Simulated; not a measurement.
# Nd4Sn6Li4, LDA: a self-consistent calculation at fixed positions

Program: an electronic-structure code (development build), plane waves with its own PAW datasets. The cell is a known structure type with other elements put in, then strained and with its atoms displaced. It was generated, and needn't be a real material.

## Input

Lengths are in Å, energies in eV and positions fractional. Keys for the starting density, mixing and convergence are left out.

```yaml
crystal:
  lattice:
    - [4.525921, -0.124014, -0.086921]
    - [2.524578, -9.504719, -0.055027]
    - [0.135436, -0.008543, -7.246663]
  atoms:
    - { symbol: Nd, position: [0.477122, 0.100216, 0.752531] }
    - { symbol: Nd, position: [0.509315, 0.905057, 0.256889] }
    - { symbol: Nd, position: [0.67451, 0.694158, 0.773783] }
    - { symbol: Nd, position: [0.344915, 0.314389, 0.258678] }
    - { symbol: Sn, position: [0.082346, 0.88846, 0.945926] }
    - { symbol: Sn, position: [0.955229, 0.11016, 0.417114] }
    - { symbol: Sn, position: [0.949631, 0.10802, 0.070617] }
    - { symbol: Sn, position: [0.084523, 0.87243, 0.604488] }
    - { symbol: Sn, position: [0.28266, 0.423217, 0.755633] }
    - { symbol: Sn, position: [0.690021, 0.557524, 0.24804] }
    - { symbol: Li, position: [0.178596, 0.615879, 0.437143] }
    - { symbol: Li, position: [0.869312, 0.355222, 0.979796] }
    - { symbol: Li, position: [0.812417, 0.393506, 0.537312] }
    - { symbol: Li, position: [0.172061, 0.635838, 0.056026] }
kpoints:
  mp_grid: { grid: [4, 2, 3], shift: [0.5, 0.0, 0.0] }
magnetization:
  spin_polarized: false
scf:
  occupations: { method: gaussian, width: 0.1719 }
  lower_state_search: "off"
hamiltonian:
  pseudopotentials: { kind: paw }
  xc: lda
basis:
  ecutwfc: 420
```

## Result

- Free energy: -64658.4839 eV per cell, -4618.4631 eV per atom (its zero depends on the PAW datasets)
- Energy extrapolated to zero smearing: -64657.7155 eV per cell
- Valence electrons: 152
- k-points at the start of the run: 12
- Spin: not polarised

Electrons near each atom are the smooth valence density's integral over a sphere (radii in Å: Nd 1.40, Sn 1.40, Li 1.40). The spheres may overlap, only waves up to 11 Å⁻¹ are summed, and the values aren't ionic charges.

| Atom | Electrons |
|---|---|
| Nd 1 | 11.58 |
| Nd 2 | 11.61 |
| Nd 3 | 11.58 |
| Nd 4 | 11.57 |
| Sn 5 | 12.94 |
| Sn 6 | 12.67 |
| Sn 7 | 12.92 |
| Sn 8 | 12.68 |
| Sn 9 | 12.38 |
| Sn 10 | 12.45 |
| Li 11 | 2.89 |
| Li 12 | 3.00 |
| Li 13 | 2.90 |
| Li 14 | 2.94 |

Long-wave Fourier components of the smooth valence density, as its integral over the cell times exp(-iG·r), in electrons:

| h k l | d, Å | Re | Im |
|---|---|---|---|
| 0 1 0 | 9.432 | 19.1 | -0.25 |
| 0 0 1 | 7.243 | 3.85 | -0.90 |
| 0 1 1 | 5.747 | -8.83 | 2.85 |
| 0 1 -1 | 5.742 | 12.6 | 0.49 |
| 0 2 0 | 4.716 | 12.5 | 2.50 |
| 1 1 0 | 4.450 | 11.9 | -3.22 |
| 1 0 0 | 4.340 | 8.51 | -5.39 |
| 0 2 1 | 3.954 | -7.54 | -4.78 |
| 0 2 -1 | 3.950 | 7.81 | 4.06 |
| 1 1 1 | 3.856 | -16.5 | -5.10 |
| 1 0 1 | 3.784 | 13.4 | 2.21 |
| 1 2 0 | 3.769 | 31.4 | -0.45 |
| 1 1 -1 | 3.730 | 19.1 | 2.81 |
| 1 0 -1 | 3.665 | -9.04 | -0.96 |

This state isn't known to be the ground state.
